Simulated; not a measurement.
# GdPd2Pb3, r2SCAN +U: a self-consistent calculation at fixed positions

Program: an electronic-structure code (development build), plane waves with its own PAW datasets. The cell is a slab in vacuum. It was generated, and needn't be a real material.

## Input

Lengths are in Å, energies in eV and positions fractional. Keys for the starting density, mixing and convergence are left out.

```yaml
crystal:
  lattice:
    - [7.788567, 0.0, 0.0]
    - [-0.622235, 7.832014, 0.0]
    - [0.0, 0.0, 18.3730547]
  atoms:
    - { symbol: Gd, position: [0.699601, 0.240255, 0.52679726] }
    - { symbol: Pd, position: [0.073812, 0.615896, 0.52369075] }
    - { symbol: Pd, position: [0.38825, 0.899839, 0.53265531] }
    - { symbol: Pb, position: [0.239298, 0.281893, 0.53657253] }
    - { symbol: Pb, position: [0.407016, 0.603111, 0.46263401] }
    - { symbol: Pb, position: [0.745884, 0.763389, 0.53736599] }
kpoints:
  mp_grid: { grid: [3, 3, 1], shift: [0.0, 0.5, 0.0] }
magnetization:
  spin_polarized: false
scf:
  occupations: { method: gaussian, width: 0.0146 }
hamiltonian:
  pseudopotentials: { kind: paw }
  xc: r2scan
  hubbard:
    projectors: all-electron-ortho-atomic
    sites:
      - { species: Gd, l: f, u_eff: 2.05 }
      - { species: Pd, l: d, u_eff: 1.29 }
efield:
  axis: 3
  dipole_correction: true
  amplitude: -0.242
basis:
  ecutwfc: 500
```

## Result

- Free energy: -59067.2764 eV per cell, -9844.5461 eV per atom (its zero depends on the PAW datasets)
- Energy extrapolated to zero smearing: -59067.2764 eV per cell
- Valence electrons: 96
- k-points at the start of the run: 5
- Spin: not polarised

Electrons near each atom are the smooth valence density's integral over a sphere (radii in Å: Gd 1.40, Pd 1.40, Pb 1.40). The spheres may overlap, only waves up to 11 Å⁻¹ are summed, and the values aren't ionic charges.

| Atom | Electrons |
|---|---|
| Gd 1 | 15.74 |
| Pd 2 | 17.10 |
| Pd 3 | 17.12 |
| Pb 4 | 11.92 |
| Pb 5 | 12.01 |
| Pb 6 | 11.91 |

Eigenvalues of the Hubbard occupation matrices (for one spin):

- Gd 1 4f: 0.00 0.00 0.00 0.99 0.99 1.00 1.00
- Pd 2 4d: 0.91 0.95 0.97 0.98 0.99
- Pd 3 4d: 0.91 0.95 0.96 0.97 0.99

Long-wave Fourier components of the smooth valence density, as its integral over the cell times exp(-iG·r), in electrons:

| h k l | d, Å | Re | Im |
|---|---|---|---|
| 0 0 1 | 18.373 | -92.5 | 12.4 |
| 0 0 2 | 9.187 | 82.5 | -23.2 |
| 0 1 0 | 7.832 | -9.48 | 13.1 |
| 1 0 0 | 7.764 | -12.8 | -10.3 |
| 0 1 1 | 7.205 | 9.71 | -9.54 |
| 0 1 -1 | 7.205 | 8.58 | -15.6 |
| 1 0 1 | 7.152 | 11.3 | 11.1 |
| 1 0 -1 | 7.152 | 12.9 | 8.53 |
| 0 0 3 | 6.124 | -68.3 | 31.4 |
| 0 1 2 | 5.960 | -9.24 | 5.47 |
| 0 1 -2 | 5.960 | -7.20 | 16.7 |
| 1 0 2 | 5.930 | -8.78 | -11.0 |
| 1 0 -2 | 5.930 | -11.7 | -6.23 |
| 1 -1 0 | 5.746 | -19.3 | 6.04 |

This state isn't known to be the ground state.
